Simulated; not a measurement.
# ErRu4, r2SCAN: a self-consistent calculation at fixed positions

Program: an electronic-structure code (development build), plane waves with its own PAW datasets. The system is an isolated atom, molecule or cluster in a periodic box.

## Input

Lengths are in Å, energies in eV and positions fractional. Keys for the starting density, mixing and convergence are left out.

```yaml
crystal:
  lattice:
    - [14.721878, 0.0, 0.0]
    - [0.0, 14.721878, 0.0]
    - [0.0, 0.0, 14.721878]
  atoms:
    - { symbol: Er, position: [0.5, 0.5, 0.5], spin: 3 }
    - { symbol: Ru, position: [0.385589133, 0.385589133, 0.392219888], spin: 2 }
    - { symbol: Ru, position: [0.385589133, 0.614410867, 0.392219888], spin: 2 }
    - { symbol: Ru, position: [0.614410867, 0.385589133, 0.392219888], spin: 2 }
    - { symbol: Ru, position: [0.614410867, 0.614410867, 0.392219888], spin: 2 }
kpoints:
  mp_grid: { grid: [1, 1, 1], shift: [0.0, 0.0, 0.0] }
magnetization:
  spin_polarized: true
scf:
  occupations: { method: fermi_dirac }
hamiltonian:
  pseudopotentials: { kind: paw }
  xc: r2scan
basis:
  ecutwfc: 500
```

## Result

- Free energy: -35642.6272 eV per cell, -7128.5254 eV per atom (its zero depends on the PAW datasets)
- Energy extrapolated to zero smearing: -35642.5767 eV per cell
- Valence electrons: 86
- k-points at the start of the run: 1 (the crystal's symmetry wasn't imposed)
- Spin: collinear
- Total spin moment of the cell: about 8.2 μB

Electrons near each atom are the smooth valence density's integral over a sphere (radii in Å: Er 1.40, Ru 1.40). The spheres may overlap, only waves up to 11 Å⁻¹ are summed, and the values aren't ionic charges. The spin moments are the program's own, from other spheres that don't overlap.

| Atom | Electrons | Spin moment, μB |
|---|---|---|
| Er 1 | 19.87 | -3.17 |
| Ru 2 | 14.54 | 2.51 |
| Ru 3 | 14.56 | 2.46 |
| Ru 4 | 14.55 | 2.46 |
| Ru 5 | 14.54 | 2.51 |

Long-wave Fourier components of the smooth valence density, as its integral over the cell times exp(-iG·r), in electrons:

| h k l | d, Å | Re | Im |
|---|---|---|---|
| 0 0 1 | 14.722 | -70.2 | -39.4 |
| 0 1 0 | 14.722 | -68.5 | -0.02 |
| 1 0 0 | 14.722 | -68.5 | 0.02 |
| 0 1 1 | 10.410 | 56.8 | 29.0 |
| 0 1 -1 | 10.410 | 56.8 | -29.0 |
| 1 0 1 | 10.410 | 56.8 | 29.0 |
| 1 0 -1 | 10.410 | 56.8 | -29.0 |
| 1 1 0 | 10.410 | 55.5 | 0.00 |
| 1 -1 0 | 10.410 | 55.4 | -0.03 |
| 1 1 1 | 8.500 | -46.8 | -21.4 |
| 1 1 -1 | 8.500 | -46.8 | 21.4 |
| 1 -1 1 | 8.500 | -46.8 | -21.4 |
| 1 -1 -1 | 8.500 | -46.8 | 21.4 |
| 0 0 2 | 7.361 | 32.9 | 57.2 |

This state isn't known to be the ground state.
